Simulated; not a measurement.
# HfF6Rb2, PBE: a self-consistent calculation at fixed positions

Program: an electronic-structure code (development build), plane waves with its own PAW datasets. The cell is strained, with displaced atoms. It was generated, and needn't be a real material.

## Input

Lengths are in Å, energies in eV and positions fractional. Keys for the starting density, mixing and convergence are left out.

```yaml
crystal:
  lattice:
    - [5.928289, -0.114153, -0.07888]
    - [-3.063004, 5.298731, -0.229816]
    - [-0.061918, -0.244055, 4.960556]
  atoms:
    - { symbol: Hf, position: [0.007487, 0.989989, 0.000409] }
    - { symbol: F, position: [0.169298, 0.826271, 0.20953] }
    - { symbol: F, position: [0.176287, 0.347514, 0.212084] }
    - { symbol: F, position: [0.663314, 0.826409, 0.197375] }
    - { symbol: F, position: [0.840592, 0.180694, 0.788252] }
    - { symbol: F, position: [0.339539, 0.187501, 0.790185] }
    - { symbol: F, position: [0.825929, 0.662852, 0.783574] }
    - { symbol: Rb, position: [0.326044, 0.656344, 0.685571] }
    - { symbol: Rb, position: [0.670829, 0.366528, 0.31502] }
kpoints:
  mp_grid: { grid: [4, 4, 4], shift: [0.0, 0.5, 0.5] }
magnetization:
  spin_polarized: false
scf:
  occupations: { method: fermi_dirac }
  lower_state_search: "off"
hamiltonian:
  pseudopotentials: { kind: paw }
  xc: pbe
basis:
  ecutwfc: 420
```

## Result

- Free energy: -27119.5404 eV per cell, -3013.2823 eV per atom (its zero depends on the PAW datasets)
- Energy extrapolated to zero smearing: -27119.5404 eV per cell
- Valence electrons: 86
- k-points at the start of the run: 32
- Spin: not polarised

Electrons near each atom are the smooth valence density's integral over a sphere (radii in Å: Hf 1.40, F 0.96, Rb 1.40). The spheres may overlap, only waves up to 11 Å⁻¹ are summed, and the values aren't ionic charges.

| Atom | Electrons |
|---|---|
| Hf 1 | 24.32 |
| F 2 | 6.72 |
| F 3 | 6.73 |
| F 4 | 6.71 |
| F 5 | 6.69 |
| F 6 | 6.71 |
| F 7 | 6.77 |
| Rb 8 | 7.47 |
| Rb 9 | 7.47 |

Long-wave Fourier components of the smooth valence density, as its integral over the cell times exp(-iG·r), in electrons:

| h k l | d, Å | Re | Im |
|---|---|---|---|
| 1 -1 0 | 5.243 | 22.9 | -2.26 |
| 0 1 0 | 5.219 | 17.9 | 1.73 |
| 1 0 0 | 5.065 | 21.3 | -1.25 |
| 0 0 1 | 4.940 | 26.3 | 0.17 |
| 0 1 -1 | 3.784 | 19.8 | 1.14 |
| 1 0 -1 | 3.674 | 24.3 | -1.06 |
| 1 -1 1 | 3.642 | 23.7 | -1.43 |
| 1 -1 -1 | 3.551 | 20.6 | -1.35 |
| 0 1 1 | 3.419 | 26.0 | 1.50 |
| 1 0 1 | 3.413 | 18.8 | -0.46 |
| 1 -2 0 | 3.054 | 14.2 | -1.66 |
| 2 -1 0 | 2.962 | 14.2 | -1.58 |
| 1 1 0 | 2.949 | 14.3 | 0.21 |
| 1 -2 1 | 2.688 | 11.9 | -3.06 |

This state isn't known to be the ground state.
